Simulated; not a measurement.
# GeBaGaH, PBE: a self-consistent calculation at fixed positions

Program: an electronic-structure code (development build), plane waves with its own PAW datasets. The cell matches entry 4124015 of the Crystallography Open Database, at 0.972 times its volume per atom.

## Input

Lengths are in Å, energies in eV and positions fractional. Keys for the starting density, mixing and convergence are left out.

```yaml
crystal:
  lattice:
    - [2.146966, 3.718654, 0.0]
    - [-2.146966, 3.718654, 0.0]
    - [0.0, 0.0, 5.141049]
  atoms:
    - { symbol: Ge, position: [0.3333, 0.3334, 0.4437] }
    - { symbol: Ba, position: [0.0, 0.0, 0.0] }
    - { symbol: Ga, position: [0.6667, 0.6666, 0.5432] }
    - { symbol: H, position: [0.6667, 0.6666, 0.873] }
kpoints:
  mp_grid: { grid: [5, 5, 4], shift: [0.0, 0.0, 0.5] }
magnetization:
  spin_polarized: false
scf:
  occupations: { method: fermi_dirac }
  lower_state_search: "off"
hamiltonian:
  pseudopotentials: { kind: paw }
  xc: pbe
basis:
  ecutwfc: 420
```

## Result

- Free energy: -14045.3905 eV per cell, -3511.3476 eV per atom (its zero depends on the PAW datasets)
- Energy extrapolated to zero smearing: -14045.3886 eV per cell
- Valence electrons: 38
- k-points at the start of the run: 30
- Spin: not polarised

Electrons near each atom are the smooth valence density's integral over a sphere (radii in Å: Ge 1.40, Ba 1.40, Ga 1.40, H 0.66). The spheres may overlap, only waves up to 11 Å⁻¹ are summed, and the values aren't ionic charges.

| Atom | Electrons |
|---|---|
| Ge 1 | 13.05 |
| Ba 2 | 7.43 |
| Ga 3 | 12.23 |
| H 4 | 0.69 |

Long-wave Fourier components of the smooth valence density, as its integral over the cell times exp(-iG·r), in electrons:

| h k l | d, Å | Re | Im |
|---|---|---|---|
| 0 0 1 | 5.141 | -15.0 | -0.56 |
| 0 1 0 | 3.719 | -6.16 | 0.00 |
| 1 0 0 | 3.719 | -6.15 | 0.00 |
| 1 1 0 | 3.719 | -6.15 | 0.00 |
| 0 1 1 | 3.013 | 6.62 | 0.96 |
| 0 1 -1 | 3.013 | 17.6 | 0.52 |
| 1 0 1 | 3.013 | 6.61 | 0.96 |
| 1 0 -1 | 3.013 | 17.6 | 0.52 |
| 1 1 1 | 3.013 | 17.6 | -0.52 |
| 1 1 -1 | 3.013 | 6.61 | -0.96 |
| 0 0 2 | 2.571 | 16.1 | 2.06 |
| 1 2 0 | 2.147 | 16.8 | 0.00 |
| 1 -1 0 | 2.147 | 16.8 | 0.00 |
| 2 1 0 | 2.147 | 16.8 | 0.00 |

This state isn't known to be the ground state.
